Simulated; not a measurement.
# Co2Nb2Sn2, HSE06: a self-consistent calculation at fixed positions

Program: an electronic-structure code (development build), plane waves with its own PAW datasets. The cell is strained, with displaced atoms. It was generated, and needn't be a real material.

## Input

Lengths are in Å, energies in eV and positions fractional. Keys for the starting density, mixing and convergence are left out.

```yaml
crystal:
  lattice:
    - [-3.057876, 6.120388, 3.024444]
    - [3.089202, -0.004075, 3.06392]
    - [3.104672, 3.093363, -0.019544]
  atoms:
    - { symbol: Co, position: [0.232491, 0.755043, 0.52594], spin: 3.0 }
    - { symbol: Co, position: [0.762504, 0.235504, 0.520014], spin: -3.0 }
    - { symbol: Nb, position: [0.990431, 0.975519, 0.998608], spin: 1.0 }
    - { symbol: Nb, position: [0.504619, 0.461682, 0.036174], spin: -1.0 }
    - { symbol: Sn, position: [0.123687, 0.375508, 0.219857], spin: 0.0 }
    - { symbol: Sn, position: [0.626348, 0.897622, 0.255082], spin: 0.0 }
kpoints:
  mp_grid: { grid: [3, 5, 5], shift: [0, 0, 0] }
magnetization:
  spin_polarized: true
scf:
  occupations: { method: gaussian, width: 0.0589 }
hamiltonian:
  pseudopotentials: { kind: paw }
  xc: hse06
basis:
  ecutwfc: 420
```

## Result

- Free energy: -31409.6909 eV per cell, -5234.9485 eV per atom (its zero depends on the PAW datasets)
- Energy extrapolated to zero smearing: -31409.6900 eV per cell
- Valence electrons: 88
- k-points at the start of the run: 38
- Spin: collinear
- Total spin moment of the cell: about -0.2 μB

Electrons near each atom are the smooth valence density's integral over a sphere (radii in Å: Co 1.39, Nb 1.40, Sn 1.40). The spheres may overlap, only waves up to 11 Å⁻¹ are summed, and the values aren't ionic charges. The spin moments are the program's own, from other spheres that don't overlap.

| Atom | Electrons | Spin moment, μB |
|---|---|---|
| Co 1 | 16.43 | 1.96 |
| Co 2 | 16.47 | -1.96 |
| Nb 3 | 11.35 | 0.70 |
| Nb 4 | 11.35 | -0.78 |
| Sn 5 | 12.85 | -0.02 |
| Sn 6 | 12.86 | 0.02 |

Long-wave Fourier components of the smooth valence density, as the integral over the cell of the density times exp(-iG·r), in electrons:

| h k l | d, Å | Re | Im |
|---|---|---|---|
| 1 0 0 | 7.051 | 3.14 | 1.21 |
| 1 0 1 | 3.735 | -0.07 | 1.48 |
| 0 1 1 | 3.728 | -4.75 | -0.98 |
| 0 1 0 | 3.709 | 2.74 | -1.69 |
| 0 0 1 | 3.580 | -9.63 | -16.3 |
| 1 -1 0 | 3.556 | -12.6 | 16.0 |
| 1 1 1 | 3.550 | -11.4 | 22.6 |
| 2 0 0 | 3.526 | -10.8 | -18.9 |
| 1 -1 -1 | 3.089 | 22.1 | 2.35 |
| 2 0 1 | 3.078 | 21.8 | -5.22 |
| 1 1 0 | 3.064 | 22.1 | 5.34 |
| 1 0 -1 | 2.833 | -1.62 | -2.60 |
| 2 -1 0 | 2.821 | -5.13 | 1.12 |
| 2 1 1 | 2.806 | -5.03 | 4.39 |

This state isn't known to be the ground state.
